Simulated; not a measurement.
# Mo4As4S4, r2SCAN: a self-consistent calculation at fixed positions

Program: an electronic-structure code (development build), plane waves with its own PAW datasets. The cell is a known structure type with other elements put in, at an estimated volume. It was generated, and needn't be a real material.

## Input

Lengths are in Å, energies in eV and positions fractional. Keys for the starting density, mixing and convergence are left out.

```yaml
crystal:
  lattice:
    - [5.963045, 0.0, 0.0]
    - [0.0, 5.891414, 0.0]
    - [-2.27693, 0.0, 5.557238]
  atoms:
    - { symbol: Mo, position: [0.272, 0.0, 0.289] }
    - { symbol: Mo, position: [0.728, 0.0, 0.711] }
    - { symbol: Mo, position: [0.275, 0.502, 0.787] }
    - { symbol: Mo, position: [0.725, 0.498, 0.213] }
    - { symbol: As, position: [0.154, 0.371, 0.363] }
    - { symbol: As, position: [0.846, 0.629, 0.637] }
    - { symbol: As, position: [0.155, 0.129, 0.863] }
    - { symbol: As, position: [0.845, 0.871, 0.137] }
    - { symbol: S, position: [0.346, 0.63, 0.175] }
    - { symbol: S, position: [0.654, 0.37, 0.825] }
    - { symbol: S, position: [0.343, 0.869, 0.675] }
    - { symbol: S, position: [0.657, 0.131, 0.325] }
kpoints:
  mp_grid: { grid: [3, 3, 3], shift: [0.5, 0.5, 0.0] }
magnetization:
  spin_polarized: false
scf:
  occupations: { method: fermi_dirac }
  lower_state_search: "off"
hamiltonian:
  pseudopotentials: { kind: paw }
  xc: r2scan
total_charge: 1
basis:
  ecutwfc: 500
```

## Result

- Free energy: -42967.6740 eV per cell, -3580.6395 eV per atom (its zero depends on the PAW datasets)
- Energy extrapolated to zero smearing: -42967.4904 eV per cell
- Valence electrons: 139
- k-points at the start of the run: 14
- Spin: not polarised

Electrons near each atom are the smooth valence density's integral over a sphere (radii in Å: Mo 1.40, As 1.40, S 1.32). The spheres may overlap, only waves up to 11 Å⁻¹ are summed, and the values aren't ionic charges.

| Atom | Electrons |
|---|---|
| Mo 1 | 13.03 |
| Mo 2 | 13.03 |
| Mo 3 | 13.06 |
| Mo 4 | 13.06 |
| As 5 | 14.38 |
| As 6 | 14.38 |
| As 7 | 14.37 |
| As 8 | 14.37 |
| S 9 | 5.67 |
| S 10 | 5.67 |
| S 11 | 5.67 |
| S 12 | 5.67 |

Long-wave Fourier components of the smooth valence density, as its integral over the cell times exp(-iG·r), in electrons:

| h k l | d, Å | Re | Im |
|---|---|---|---|
| 0 1 0 | 5.891 | -0.05 | 0.00 |
| 0 0 1 | 5.557 | -0.28 | 0.00 |
| 1 0 0 | 5.518 | 12.3 | 0.00 |
| 1 0 -1 | 4.969 | -0.36 | 0.00 |
| 0 1 1 | 4.043 | 6.84 | 0.00 |
| 0 1 -1 | 4.043 | 7.39 | 0.00 |
| 1 1 0 | 4.027 | -18.5 | 0.00 |
| 1 -1 0 | 4.027 | 19.3 | 0.00 |
| 1 1 -1 | 3.799 | 24.9 | 0.00 |
| 1 -1 -1 | 3.799 | 24.8 | 0.00 |
| 1 0 1 | 3.334 | -0.04 | 0.00 |
| 1 0 -2 | 2.976 | -35.8 | 0.00 |
| 2 0 -1 | 2.958 | 0.71 | 0.00 |
| 0 2 0 | 2.946 | 27.3 | 0.00 |

This state isn't known to be the ground state.
